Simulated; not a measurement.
# GeBaGaH, a composed functional: a self-consistent calculation at fixed positions

Program: an electronic-structure code (development build), plane waves with its own PAW datasets. The cell matches entry 4124015 of the Crystallography Open Database, at 0.971 times its volume per atom.

## Input

Lengths are in Å, energies in eV and positions fractional. Keys for the starting density, mixing and convergence are left out.

```yaml
crystal:
  lattice:
    - [2.145735, 3.716521, 0.0]
    - [-2.145735, 3.716521, 0.0]
    - [0.0, 0.0, 5.1381]
  atoms:
    - { symbol: Ge, position: [0.3333, 0.3334, 0.4437] }
    - { symbol: Ba, position: [0.0, 0.0, 0.0] }
    - { symbol: Ga, position: [0.6667, 0.6666, 0.5432] }
    - { symbol: H, position: [0.6667, 0.6666, 0.873] }
kpoints:
  mp_grid: { grid: [5, 5, 4], shift: [0.0, 0.0, 0.0] }
magnetization:
  spin_polarized: false
scf:
  occupations: { method: cold, width: 0.0183 }
  lower_state_search: "off"
hamiltonian:
  pseudopotentials: { kind: paw }
  xc:
    exchange: { pbe: { weight: 1.0, kappa: 1.193, mu: 0.2587 } }
    correlation: { pbe: { weight: 1.0, beta: 0.046 } }
basis:
  ecutwfc: 420
```

## Result

- Free energy: -14160.0778 eV per cell, -3540.0195 eV per atom (its zero depends on the PAW datasets)
- Energy extrapolated to zero smearing: -14160.0778 eV per cell
- Valence electrons: 38
- k-points at the start of the run: 33
- Spin: not polarised

Electrons near each atom are the smooth valence density's integral over a sphere (radii in Å: Ge 1.40, Ba 1.40, Ga 1.40, H 0.66). The spheres may overlap, only waves up to 11 Å⁻¹ are summed, and the values aren't ionic charges.

| Atom | Electrons |
|---|---|
| Ge 1 | 13.09 |
| Ba 2 | 7.45 |
| Ga 3 | 12.25 |
| H 4 | 0.71 |

Long-wave Fourier components of the smooth valence density, as its integral over the cell times exp(-iG·r), in electrons:

| h k l | d, Å | Re | Im |
|---|---|---|---|
| 0 0 1 | 5.138 | -15.0 | -0.56 |
| 0 1 0 | 3.716 | -6.18 | 0.00 |
| 1 0 0 | 3.716 | -6.17 | 0.00 |
| 1 1 0 | 3.716 | -6.17 | 0.00 |
| 0 1 1 | 3.011 | 6.61 | 0.98 |
| 0 1 -1 | 3.011 | 17.7 | 0.54 |
| 1 0 1 | 3.011 | 6.61 | 0.98 |
| 1 0 -1 | 3.011 | 17.7 | 0.54 |
| 1 1 1 | 3.011 | 17.7 | -0.54 |
| 1 1 -1 | 3.011 | 6.61 | -0.98 |
| 0 0 2 | 2.569 | 16.1 | 2.07 |
| 1 2 0 | 2.146 | 16.9 | 0.00 |
| 1 -1 0 | 2.146 | 16.9 | 0.00 |
| 2 1 0 | 2.146 | 16.9 | 0.00 |

This state isn't known to be the ground state.
